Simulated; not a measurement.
# KNbO3, a composed functional: a self-consistent calculation at fixed positions

Program: an electronic-structure code (development build), plane waves with its own PAW datasets. The cell is strained, with displaced atoms. It was generated, and needn't be a real material.

## Input

Lengths are in Å, energies in eV and positions fractional. Keys for the starting density, mixing and convergence are left out.

```yaml
crystal:
  lattice:
    - [3.979212, 0.059907, -0.037625]
    - [0.059055, 4.10259, 0.052003]
    - [-0.044332, 0.05227, 4.030186]
  atoms:
    - { symbol: K, position: [0.900635, 0.999747, 0.916323] }
    - { symbol: Nb, position: [0.421173, 0.522498, 0.358238], spin: 1.0 }
    - { symbol: O, position: [0.365976, 0.000216, 0.399438] }
    - { symbol: O, position: [0.414704, 0.539586, 0.893466] }
    - { symbol: O, position: [0.886895, 0.49063, 0.387005] }
kpoints:
  mp_grid: { grid: [3, 3, 3], shift: [0, 0, 0] }
magnetization:
  spin_polarized: true
scf:
  occupations: { method: fermi_dirac }
hamiltonian:
  pseudopotentials: { kind: paw }
  xc: { exchange: pbe, correlation: pbe, exx: { coeff: 0.211 } }
basis:
  ecutwfc: 420
```

## Result

The hybrid ran on the mesh above. Its free energy and density were then corrected to a 5×5×5 mesh, by adding the change that a PBE run showed between the two meshes.

- Free energy: -7799.3761 eV per cell, -1559.8752 eV per atom (its zero depends on the PAW datasets)
- Valence electrons: 40
- k-points at the start of the run: 14
- Spin: collinear, with every site's spin moment under 0.01 μB

Electrons near each atom are the smooth valence density's integral over a sphere (radii in Å: K 1.40, Nb 1.40, O 0.95). The spheres may overlap, only waves up to 11 Å⁻¹ are summed, and the values aren't ionic charges.

| Atom | Electrons |
|---|---|
| K 1 | 7.92 |
| Nb 2 | 11.93 |
| O 3 | 5.74 |
| O 4 | 5.79 |
| O 5 | 5.81 |

Long-wave Fourier components of the smooth valence density, as the integral over the cell of the density times exp(-iG·r), in electrons:

| h k l | d, Å | Re | Im |
|---|---|---|---|
| 0 1 0 | 4.100 | -7.14 | 2.22 |
| 0 0 1 | 4.029 | -3.92 | -6.69 |
| 1 0 0 | 3.977 | -6.31 | -3.44 |
| 0 1 1 | 2.912 | 4.40 | 5.45 |
| 1 1 0 | 2.898 | 8.02 | -0.16 |
| 1 0 -1 | 2.861 | 6.07 | -0.50 |
| 0 1 -1 | 2.837 | 4.55 | -4.32 |
| 1 -1 0 | 2.813 | 5.50 | 3.57 |
| 1 0 1 | 2.801 | 1.27 | 6.28 |
| 1 1 1 | 2.356 | 2.83 | 9.33 |
| 1 1 -1 | 2.349 | 10.4 | 2.55 |
| 1 -1 -1 | 2.343 | 10.1 | 2.61 |
| 1 -1 1 | 2.272 | 2.81 | 9.30 |
| 0 2 0 | 2.050 | 15.9 | -2.20 |

This state isn't known to be the ground state.
